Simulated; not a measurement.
# Si2Ge2O6, r2SCAN with spin-orbit coupling: a self-consistent calculation at fixed positions

Program: an electronic-structure code (development build), plane waves with its own PAW datasets. The cell is a known structure type with other elements put in, at an estimated volume. It was generated, and needn't be a real material.

## Input

Lengths are in Å, energies in eV and positions fractional. Keys for the starting density, mixing and convergence are left out.

```yaml
crystal:
  lattice:
    - [2.500095, 4.33029, 0.0]
    - [-2.500095, 4.33029, 0.0]
    - [-2.500095, 1.443427, 4.639163]
  atoms:
    - { symbol: Si, position: [0.359, 0.282, 0.077] }
    - { symbol: Si, position: [0.641, 0.718, 0.923] }
    - { symbol: Ge, position: [0.15363, 0.69274, 0.46089] }
    - { symbol: Ge, position: [0.84637, 0.30726, 0.53911] }
    - { symbol: O, position: [0.5606, 0.2231, 0.7308] }
    - { symbol: O, position: [0.2163, 0.8298, 0.7308] }
    - { symbol: O, position: [0.9539, 0.4855, 0.7308] }
    - { symbol: O, position: [0.4394, 0.7769, 0.2692] }
    - { symbol: O, position: [0.7837, 0.1702, 0.2692] }
    - { symbol: O, position: [0.0461, 0.5145, 0.2692] }
kpoints:
  mp_grid: { grid: [4, 5, 4], shift: [0.0, 0.5, 0.0] }
magnetization:
  noncollinear: true
  spin_orbit: true
scf:
  occupations: { method: fermi_dirac }
hamiltonian:
  pseudopotentials: { kind: paw_fr }
  xc: r2scan
basis:
  ecutwfc: 500
```

## Result

- Free energy: -13283.5819 eV per cell, -1328.3582 eV per atom (its zero depends on the PAW datasets)
- Energy extrapolated to zero smearing: -13283.5788 eV per cell
- Valence electrons: 72
- k-points at the start of the run: 42
- Spin: spinor wavefunctions, with every site's spin moment under 0.01 μB

Electrons near each atom are the smooth valence density's integral over a sphere (radii in Å: Si 1.40, Ge 1.40, O 0.95). The spheres may overlap, only waves up to 11 Å⁻¹ are summed, and the values aren't ionic charges.

| Atom | Electrons |
|---|---|
| Si 1 | 3.45 |
| Si 2 | 3.45 |
| Ge 3 | 14.27 |
| Ge 4 | 14.27 |
| O 5 | 5.81 |
| O 6 | 5.81 |
| O 7 | 5.81 |
| O 8 | 5.81 |
| O 9 | 5.81 |
| O 10 | 5.81 |

Long-wave Fourier components of the smooth valence density, as its integral over the cell times exp(-iG·r), in electrons:

| h k l | d, Å | Re | Im |
|---|---|---|---|
| 0 0 1 | 4.639 | -22.1 | 0.00 |
| 1 0 0 | 4.135 | 12.6 | 0.00 |
| 0 1 1 | 4.135 | 12.6 | 0.00 |
| 1 1 0 | 4.135 | 12.6 | 0.00 |
| 0 1 0 | 3.677 | -11.5 | 0.00 |
| 1 0 -1 | 3.677 | -11.5 | 0.00 |
| 1 1 1 | 3.677 | -11.5 | 0.00 |
| 1 0 1 | 2.712 | -12.4 | 0.00 |
| 0 1 2 | 2.712 | -12.4 | 0.00 |
| 1 1 -1 | 2.712 | -12.4 | 0.00 |
| 1 -1 -1 | 2.500 | 7.03 | 0.00 |
| 2 1 0 | 2.500 | 7.03 | 0.00 |
| 1 2 1 | 2.500 | 7.03 | 0.00 |
| 0 1 -1 | 2.341 | 0.86 | 0.00 |

This state isn't known to be the ground state.
